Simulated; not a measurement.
# Pt2TiSr2, r2SCAN +U with spin-orbit coupling: a self-consistent calculation at fixed positions

Program: an electronic-structure code (development build), plane waves with its own PAW datasets. The cell is a known structure type with other elements put in, at an estimated volume. It was generated, and needn't be a real material.

## Input

Lengths are in Å, energies in eV and positions fractional. Keys for the starting density, mixing and convergence are left out.

```yaml
crystal:
  lattice:
    - [-2.218382, 2.887604, 4.469946]
    - [4.436765, 0.0, 0.0]
    - [2.218382, 2.887604, -4.469946]
  atoms:
    - { symbol: Pt, position: [0.73034, 0.5, 0.73034] }
    - { symbol: Pt, position: [0.26966, 0.5, 0.26966] }
    - { symbol: Ti, position: [0.0, 0.0, 0.0], spin: 1, spin_axis: [0.38477, 0.50085, -0.7753] }
    - { symbol: Sr, position: [0.69995, 0.19995, 0.30005] }
    - { symbol: Sr, position: [0.30005, 0.80005, 0.69995] }
kpoints:
  mp_grid: { grid: [4, 5, 4], shift: [0.0, 0.0, 0.0] }
magnetization:
  noncollinear: true
  spin_orbit: true
scf:
  occupations: { method: fermi_dirac, width: 0.0118 }
hamiltonian:
  pseudopotentials: { kind: paw_fr }
  xc: r2scan
  hubbard:
    projectors: all-electron-ortho-atomic
    sites: [{ species: Ti, l: d, u: 6.93, j: 0.67 }]
basis:
  ecutwfc: 500
```

## Result

- Free energy: -34629.1915 eV per cell, -6925.8383 eV per atom (its zero depends on the PAW datasets)
- Energy extrapolated to zero smearing: -34629.1914 eV per cell
- Valence electrons: 68
- k-points at the start of the run: 42
- Spin: spinor wavefunctions
- Total spin moment of the cell: about (1.1, 1.4, -2.2) μB

Electrons near each atom are the smooth valence density's integral over a sphere (radii in Å: Pt 1.40, Ti 1.40, Sr 1.40). The spheres may overlap, only waves up to 11 Å⁻¹ are summed, and the values aren't ionic charges. The spin moments are the program's own, under a smooth weight round each atom that overlaps its neighbours', so an atom can show some of a neighbour's spin and they needn't add up to the total.

| Atom | Electrons | Spin moment (x, y, z), μB |
|---|---|---|
| Pt 1 | 17.12 | 0.01, 0.01, -0.02 |
| Pt 2 | 17.12 | 0.01, 0.01, -0.02 |
| Ti 3 | 10.94 | 0.69, 0.90, -1.39 |
| Sr 4 | 8.15 | 0.01, 0.02, -0.03 |
| Sr 5 | 8.15 | 0.01, 0.02, -0.03 |

Eigenvalues of the Hubbard occupation matrices (spin and orbital together):

- Ti 3 3d: 0.02 0.02 0.04 0.04 0.05 0.05 0.06 0.80 0.88 0.94

Long-wave Fourier components of the smooth valence density, as its integral over the cell times exp(-iG·r), in electrons:

| h k l | d, Å | Re | Im |
|---|---|---|---|
| 0 0 1 | 4.851 | 1.65 | 0.00 |
| 1 0 0 | 4.851 | 1.65 | 0.00 |
| 1 0 -1 | 4.470 | 27.2 | 0.00 |
| 0 1 0 | 3.974 | -14.3 | 0.00 |
| 1 -1 -1 | 3.974 | -14.3 | 0.00 |
| 0 1 1 | 3.518 | 0.27 | 0.00 |
| 1 -1 0 | 3.518 | 0.27 | 0.00 |
| 1 0 1 | 2.888 | -4.39 | 0.00 |
| 0 1 -1 | 2.765 | 16.1 | 0.00 |
| 1 1 0 | 2.765 | 16.1 | 0.00 |
| 1 -1 -2 | 2.765 | 16.1 | 0.00 |
| 2 -1 -1 | 2.765 | 16.1 | 0.00 |
| 1 0 -2 | 2.648 | 10.7 | 0.00 |
| 2 0 -1 | 2.648 | 10.7 | 0.00 |

This state isn't known to be the ground state.
